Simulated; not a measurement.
# Cu4Bi4S8, r2SCAN +U: a self-consistent calculation at fixed positions

Program: an electronic-structure code (development build), plane waves with its own PAW datasets. The cell matches entry 9003581 of the Crystallography Open Database, at 0.979 times its volume per atom.

## Input

Lengths are in Å, energies in eV and positions fractional. Keys for the starting density, mixing and convergence are left out.

```yaml
crystal:
  lattice:
    - [6.09013604, 0.0, 0.0]
    - [0.0, 3.8831319, 0.0]
    - [0.0, 0.0, 14.4439679]
  atoms:
    - { symbol: Cu, position: [0.7508, 0.75, 0.1721], spin: 1.0 }
    - { symbol: Cu, position: [0.7492, 0.25, 0.6721], spin: 1.0 }
    - { symbol: Cu, position: [0.2508, 0.75, 0.3279], spin: 1.0 }
    - { symbol: Cu, position: [0.2492, 0.25, 0.8279], spin: 1.0 }
    - { symbol: Bi, position: [0.2315, 0.25, 0.06294] }
    - { symbol: Bi, position: [0.2685, 0.75, 0.56294] }
    - { symbol: Bi, position: [0.7315, 0.25, 0.43706] }
    - { symbol: Bi, position: [0.7685, 0.75, 0.93706] }
    - { symbol: S, position: [0.6353, 0.25, 0.0976] }
    - { symbol: S, position: [0.8647, 0.75, 0.5976] }
    - { symbol: S, position: [0.1353, 0.25, 0.4024] }
    - { symbol: S, position: [0.3647, 0.75, 0.9024] }
    - { symbol: S, position: [0.1261, 0.75, 0.1774] }
    - { symbol: S, position: [0.3739, 0.25, 0.6774] }
    - { symbol: S, position: [0.6261, 0.75, 0.3226] }
    - { symbol: S, position: [0.8739, 0.25, 0.8226] }
kpoints:
  mp_grid: { grid: [3, 5, 2], shift: [0.0, 0.5, 0.0] }
magnetization:
  spin_polarized: true
scf:
  occupations: { method: fermi_dirac }
  lower_state_search: "off"
hamiltonian:
  pseudopotentials: { kind: paw }
  xc: r2scan
  hubbard:
    projectors: all-electron-ortho-atomic
    sites: [{ species: Cu, l: d, u_eff: 5.27 }]
basis:
  ecutwfc: 500
```

## Result

- Free energy: -83419.5290 eV per cell, -5213.7206 eV per atom (its zero depends on the PAW datasets)
- Energy extrapolated to zero smearing: -83419.5288 eV per cell
- Valence electrons: 184
- k-points at the start of the run: 12
- Spin: collinear, with every site's spin moment under 0.01 μB

Electrons near each atom are the smooth valence density's integral over a sphere (radii in Å: Cu 1.40, Bi 1.40, S 1.32). The spheres may overlap, only waves up to 11 Å⁻¹ are summed, and the values aren't ionic charges.

| Atom | Electrons |
|---|---|
| Cu 1 | 18.78 |
| Cu 2 | 18.78 |
| Cu 3 | 18.78 |
| Cu 4 | 18.78 |
| Bi 5 | 12.72 |
| Bi 6 | 12.72 |
| Bi 7 | 12.72 |
| Bi 8 | 12.72 |
| S 9 | 5.42 |
| S 10 | 5.42 |
| S 11 | 5.42 |
| S 12 | 5.42 |
| S 13 | 5.42 |
| S 14 | 5.42 |
| S 15 | 5.42 |
| S 16 | 5.42 |

Long-wave Fourier components of the smooth valence density, as its integral over the cell times exp(-iG·r), in electrons:

| h k l | d, Å | Re | Im |
|---|---|---|---|
| 0 0 2 | 7.222 | -9.35 | 0.00 |
| 1 0 1 | 5.612 | 0.84 | 0.00 |
| 1 0 -1 | 5.612 | 0.84 | 0.00 |
| 1 0 2 | 4.656 | 27.4 | 0.00 |
| 1 0 -2 | 4.656 | -27.4 | 0.00 |
| 1 0 3 | 3.777 | -5.93 | 0.00 |
| 1 0 -3 | 3.777 | -5.93 | 0.00 |
| 0 1 1 | 3.750 | 46.1 | 0.00 |
| 0 1 -1 | 3.750 | -46.1 | 0.00 |
| 0 0 4 | 3.611 | -38.0 | 0.00 |
| 1 1 1 | 3.193 | -48.1 | 0.00 |
| 1 1 -1 | 3.193 | -48.1 | 0.00 |
| 1 -1 1 | 3.193 | 48.1 | 0.00 |
| 1 -1 -1 | 3.193 | 48.1 | 0.00 |

This state isn't known to be the ground state.
